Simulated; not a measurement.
# Re2Ga2Si2, revPBE with spin-orbit coupling: a self-consistent calculation at fixed positions

Program: an electronic-structure code (development build), plane waves with its own PAW datasets. The cell matches entry 4345680 of the Crystallography Open Database, at 1.002 times its volume per atom.

## Input

Lengths are in Å, energies in eV and positions fractional. Keys for the starting density, mixing and convergence are left out.

```yaml
crystal:
  lattice:
    - [3.196226, 0.0, 0.0]
    - [0.0, 3.196226, 0.0]
    - [0.0, 0.0, 8.059108]
  atoms:
    - { symbol: Re, position: [0.75, 0.75, 0.73063] }
    - { symbol: Re, position: [0.25, 0.25, 0.26937] }
    - { symbol: Ga, position: [0.25, 0.25, 0.9146] }
    - { symbol: Ga, position: [0.75, 0.75, 0.0854] }
    - { symbol: Si, position: [0.75, 0.75, 0.4152] }
    - { symbol: Si, position: [0.25, 0.25, 0.5848] }
kpoints:
  mp_grid: { grid: [6, 6, 3], shift: [0.5, 0.5, 0.5] }
magnetization:
  noncollinear: true
  spin_orbit: true
scf:
  occupations: { method: fermi_dirac, width: 0.0797 }
hamiltonian:
  pseudopotentials: { kind: paw_fr }
  xc: revpbe
basis:
  ecutwfc: 420
```

## Result

- Free energy: -30659.9711 eV per cell, -5109.9952 eV per atom (its zero depends on the PAW datasets)
- Energy extrapolated to zero smearing: -30659.9707 eV per cell
- Valence electrons: 64
- k-points at the start of the run: 12
- Spin: spinor wavefunctions, with every site's spin moment under 0.01 μB

Electrons near each atom are the smooth valence density's integral over a sphere (radii in Å: Re 1.40, Ga 1.40, Si 1.40). The spheres may overlap, only waves up to 11 Å⁻¹ are summed, and the values aren't ionic charges.

| Atom | Electrons |
|---|---|
| Re 1 | 13.91 |
| Re 2 | 13.91 |
| Ga 3 | 12.43 |
| Ga 4 | 12.43 |
| Si 5 | 3.96 |
| Si 6 | 3.96 |

Long-wave Fourier components of the smooth valence density, as its integral over the cell times exp(-iG·r), in electrons:

| h k l | d, Å | Re | Im |
|---|---|---|---|
| 0 0 1 | 8.059 | 11.9 | 0.00 |
| 0 0 2 | 4.030 | -8.70 | 0.00 |
| 0 1 1 | 2.971 | -5.95 | 0.00 |
| 0 1 -1 | 2.971 | 5.95 | 0.00 |
| 1 0 1 | 2.971 | -5.95 | 0.00 |
| 1 0 -1 | 2.971 | 5.95 | 0.00 |
| 0 0 3 | 2.686 | 4.65 | 0.00 |
| 0 1 2 | 2.504 | 16.6 | 0.00 |
| 0 1 -2 | 2.504 | -16.6 | 0.00 |
| 1 0 2 | 2.504 | 16.6 | 0.00 |
| 1 0 -2 | 2.504 | -16.6 | 0.00 |
| 1 1 0 | 2.260 | -27.0 | 0.00 |
| 1 -1 0 | 2.260 | 27.0 | 0.00 |
| 1 1 1 | 2.176 | -11.1 | 0.00 |

This state isn't known to be the ground state.
